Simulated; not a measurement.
# F10Cd2B2, PBE: a self-consistent calculation at fixed positions

Program: an electronic-structure code (development build), plane waves with its own PAW datasets. The cell is a known structure type with other elements put in, then strained and with its atoms displaced. It was generated, and needn't be a real material.

## Input

Lengths are in Å, energies in eV and positions fractional. Keys for the starting density, mixing and convergence are left out.

```yaml
crystal:
  lattice:
    - [6.882336, -0.092768, -0.241208]
    - [-0.092768, 6.949953, 0.107948]
    - [-0.144433, 0.064638, 4.093391]
  atoms:
    - { symbol: F, position: [0.290964, 0.590628, 0.222843] }
    - { symbol: F, position: [0.911085, 0.317087, 0.176204] }
    - { symbol: F, position: [0.194626, 0.929923, 0.190692] }
    - { symbol: F, position: [0.595348, 0.167119, 0.223485] }
    - { symbol: F, position: [0.685427, 0.391732, 0.869021] }
    - { symbol: F, position: [0.094104, 0.699769, 0.795669] }
    - { symbol: F, position: [0.82229, 0.07665, 0.7787] }
    - { symbol: F, position: [0.399928, 0.833365, 0.808873] }
    - { symbol: F, position: [0.259856, 0.232115, 0.671341] }
    - { symbol: F, position: [0.709759, 0.735505, 0.258649] }
    - { symbol: Cd, position: [0.253909, 0.271683, 0.181965] }
    - { symbol: Cd, position: [0.742734, 0.771108, 0.800793] }
    - { symbol: B, position: [0.253428, 0.755777, 0.982348] }
    - { symbol: B, position: [0.737665, 0.231366, 0.998214] }
kpoints:
  mp_grid: { grid: [3, 3, 5], shift: [0.5, 0.5, 0.5] }
magnetization:
  spin_polarized: false
scf:
  occupations: { method: gaussian, width: 0.0694 }
  lower_state_search: "off"
hamiltonian:
  pseudopotentials: { kind: paw }
  xc: pbe
basis:
  ecutwfc: 420
```

## Result

- Free energy: -24910.3711 eV per cell, -1779.3122 eV per atom (its zero depends on the PAW datasets)
- Energy extrapolated to zero smearing: -24910.3711 eV per cell
- Valence electrons: 116
- k-points at the start of the run: 23
- Spin: not polarised

Electrons near each atom are the smooth valence density's integral over a sphere (radii in Å: F 0.96, Cd 1.40, B 1.15). The spheres may overlap, only waves up to 11 Å⁻¹ are summed, and the values aren't ionic charges.

| Atom | Electrons |
|---|---|
| F 1 | 6.77 |
| F 2 | 6.80 |
| F 3 | 6.73 |
| F 4 | 6.79 |
| F 5 | 6.94 |
| F 6 | 6.86 |
| F 7 | 6.74 |
| F 8 | 6.84 |
| F 9 | 6.72 |
| F 10 | 6.74 |
| Cd 11 | 18.65 |
| Cd 12 | 18.71 |
| B 13 | 5.47 |
| B 14 | 5.71 |

Long-wave Fourier components of the smooth valence density, as its integral over the cell times exp(-iG·r), in electrons:

| h k l | d, Å | Re | Im |
|---|---|---|---|
| 0 1 0 | 6.946 | 3.51 | -0.65 |
| 1 0 0 | 6.868 | -2.37 | -1.26 |
| 1 -1 0 | 4.946 | 15.5 | 4.13 |
| 1 1 0 | 4.823 | -17.9 | 2.21 |
| 0 0 1 | 4.084 | 27.6 | -1.24 |
| 1 0 -1 | 3.623 | 24.1 | 0.58 |
| 0 1 1 | 3.568 | -26.7 | 6.41 |
| 0 1 -1 | 3.476 | 23.5 | -7.07 |
| 0 2 0 | 3.473 | -45.9 | 6.30 |
| 2 0 0 | 3.434 | -50.9 | -3.44 |
| 1 0 1 | 3.408 | -23.0 | 4.24 |
| 1 -1 -1 | 3.266 | -3.79 | -1.82 |
| 1 1 -1 | 3.161 | 4.12 | -3.34 |
| 1 -2 0 | 3.131 | 2.11 | -0.53 |

This state isn't known to be the ground state.
